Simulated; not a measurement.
# Ru4Ga12, r2SCAN: a self-consistent calculation at fixed positions

Program: an electronic-structure code (development build), plane waves with its own PAW datasets. The cell is a known structure type with other elements put in, at an estimated volume. It was generated, and needn't be a real material.

## Input

Lengths are in Å, energies in eV and positions fractional. Keys for the starting density, mixing and convergence are left out.

```yaml
crystal:
  lattice:
    - [6.34139, 0.0, 0.0]
    - [0.0, 6.34139, 0.0]
    - [0.0, 0.0, 6.34139]
  atoms:
    - { symbol: Ru, position: [0.353, 0.147, 0.25] }
    - { symbol: Ru, position: [0.147, 0.647, 0.75] }
    - { symbol: Ru, position: [0.647, 0.853, 0.25] }
    - { symbol: Ru, position: [0.853, 0.353, 0.75] }
    - { symbol: Ga, position: [0.0, 0.0, 0.25] }
    - { symbol: Ga, position: [0.0, 0.0, 0.75] }
    - { symbol: Ga, position: [0.5, 0.5, 0.75] }
    - { symbol: Ga, position: [0.5, 0.5, 0.25] }
    - { symbol: Ga, position: [0.153, 0.347, 0.0] }
    - { symbol: Ga, position: [0.347, 0.847, 0.0] }
    - { symbol: Ga, position: [0.847, 0.653, 0.0] }
    - { symbol: Ga, position: [0.653, 0.153, 0.0] }
    - { symbol: Ga, position: [0.347, 0.847, 0.5] }
    - { symbol: Ga, position: [0.153, 0.347, 0.5] }
    - { symbol: Ga, position: [0.653, 0.153, 0.5] }
    - { symbol: Ga, position: [0.847, 0.653, 0.5] }
kpoints:
  mp_grid: { grid: [3, 3, 3], shift: [0.5, 0.5, 0.5] }
magnetization:
  spin_polarized: false
scf:
  occupations: { method: fermi_dirac, width: 0.0342 }
  lower_state_search: "off"
hamiltonian:
  pseudopotentials: { kind: paw }
  xc: r2scan
basis:
  ecutwfc: 500
```

## Result

- Free energy: -69050.7570 eV per cell, -4315.6723 eV per atom (its zero depends on the PAW datasets)
- Energy extrapolated to zero smearing: -69050.7527 eV per cell
- Valence electrons: 220
- k-points at the start of the run: 6
- Spin: not polarised

Electrons near each atom are the smooth valence density's integral over a sphere (radii in Å: Ru 1.40, Ga 1.40). The spheres may overlap, only waves up to 11 Å⁻¹ are summed, and the values aren't ionic charges.

| Atom | Electrons |
|---|---|
| Ru 1 | 15.78 |
| Ru 2 | 15.78 |
| Ru 3 | 15.78 |
| Ru 4 | 15.78 |
| Ga 5 | 12.23 |
| Ga 6 | 12.23 |
| Ga 7 | 12.23 |
| Ga 8 | 12.23 |
| Ga 9 | 12.32 |
| Ga 10 | 12.32 |
| Ga 11 | 12.32 |
| Ga 12 | 12.32 |
| Ga 13 | 12.32 |
| Ga 14 | 12.32 |
| Ga 15 | 12.32 |
| Ga 16 | 12.32 |

Long-wave Fourier components of the smooth valence density, as its integral over the cell times exp(-iG·r), in electrons:

| h k l | d, Å | Re | Im |
|---|---|---|---|
| 0 1 1 | 4.484 | 0.00 | -30.8 |
| 0 1 -1 | 4.484 | 0.00 | 30.8 |
| 1 0 1 | 4.484 | 0.00 | 30.8 |
| 1 0 -1 | 4.484 | 0.00 | -30.8 |
| 1 1 0 | 4.484 | -3.48 | 0.00 |
| 1 -1 0 | 4.484 | -3.48 | 0.00 |
| 1 1 1 | 3.661 | 0.00 | 29.2 |
| 1 1 -1 | 3.661 | 0.00 | -29.2 |
| 1 -1 1 | 3.661 | 0.00 | -29.2 |
| 1 -1 -1 | 3.661 | 0.00 | 29.2 |
| 0 0 2 | 3.171 | -3.13 | 0.00 |
| 0 2 0 | 3.171 | 0.11 | 0.00 |
| 2 0 0 | 3.171 | 0.11 | 0.00 |
| 1 2 0 | 2.836 | 26.0 | 0.00 |

This state isn't known to be the ground state.
